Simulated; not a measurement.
# O6Pb2InMg, r2SCAN: a self-consistent calculation at fixed positions

Program: an electronic-structure code (development build), plane waves with its own PAW datasets. The cell is a known structure type with other elements put in, at an estimated volume. It was generated, and needn't be a real material.

## Input

Lengths are in Å, energies in eV and positions fractional. Keys for the starting density, mixing and convergence are left out.

```yaml
crystal:
  lattice:
    - [0.0, 3.912682, 3.912682]
    - [3.912682, 0.0, 3.912682]
    - [3.912682, 3.912682, 0.0]
  atoms:
    - { symbol: O, position: [0.7392, 0.2608, 0.2608] }
    - { symbol: O, position: [0.2608, 0.7392, 0.2608] }
    - { symbol: O, position: [0.2608, 0.7392, 0.7392] }
    - { symbol: O, position: [0.7392, 0.2608, 0.7392] }
    - { symbol: O, position: [0.2608, 0.2608, 0.7392] }
    - { symbol: O, position: [0.7392, 0.7392, 0.2608] }
    - { symbol: Pb, position: [0.25, 0.25, 0.25] }
    - { symbol: Pb, position: [0.75, 0.75, 0.75] }
    - { symbol: In, position: [0.5, 0.5, 0.5] }
    - { symbol: Mg, position: [0.0, 0.0, 0.0] }
kpoints:
  mp_grid: { grid: [4, 4, 4], shift: [0.0, 0.0, 0.0] }
magnetization:
  spin_polarized: false
scf:
  occupations: { method: fermi_dirac }
  lower_state_search: "off"
hamiltonian:
  pseudopotentials: { kind: paw }
  xc: r2scan
basis:
  ecutwfc: 500
```

## Result

- Free energy: -34783.9925 eV per cell, -3478.3993 eV per atom (its zero depends on the PAW datasets)
- Energy extrapolated to zero smearing: -34783.8685 eV per cell
- Valence electrons: 87
- k-points at the start of the run: 8
- Spin: not polarised

Electrons near each atom are the smooth valence density's integral over a sphere (radii in Å: O 0.95, Pb 1.40, In 1.40, Mg 1.40). The spheres may overlap, only waves up to 11 Å⁻¹ are summed, and the values aren't ionic charges.

| Atom | Electrons |
|---|---|
| O 1 | 5.72 |
| O 2 | 5.72 |
| O 3 | 5.72 |
| O 4 | 5.72 |
| O 5 | 5.72 |
| O 6 | 5.72 |
| Pb 7 | 11.75 |
| Pb 8 | 11.75 |
| In 9 | 13.60 |
| Mg 10 | 9.84 |

Long-wave Fourier components of the smooth valence density, as its integral over the cell times exp(-iG·r), in electrons:

| h k l | d, Å | Re | Im |
|---|---|---|---|
| 0 0 1 | 4.518 | -3.68 | 0.00 |
| 0 1 0 | 4.518 | -3.68 | 0.00 |
| 1 0 0 | 4.518 | -3.68 | 0.00 |
| 1 1 1 | 4.518 | -3.68 | 0.00 |
| 0 1 1 | 3.913 | 8.68 | 0.00 |
| 1 0 1 | 3.913 | 8.68 | 0.00 |
| 1 1 0 | 3.913 | 8.68 | 0.00 |
| 1 2 1 | 2.767 | 19.0 | 0.00 |
| 2 1 1 | 2.767 | 19.0 | 0.00 |
| 0 1 -1 | 2.767 | 19.0 | 0.00 |
| 1 0 -1 | 2.767 | 19.0 | 0.00 |
| 1 1 2 | 2.767 | 19.0 | 0.00 |
| 1 -1 0 | 2.767 | 19.0 | 0.00 |
| 0 1 2 | 2.359 | 0.89 | 0.00 |

This state isn't known to be the ground state.
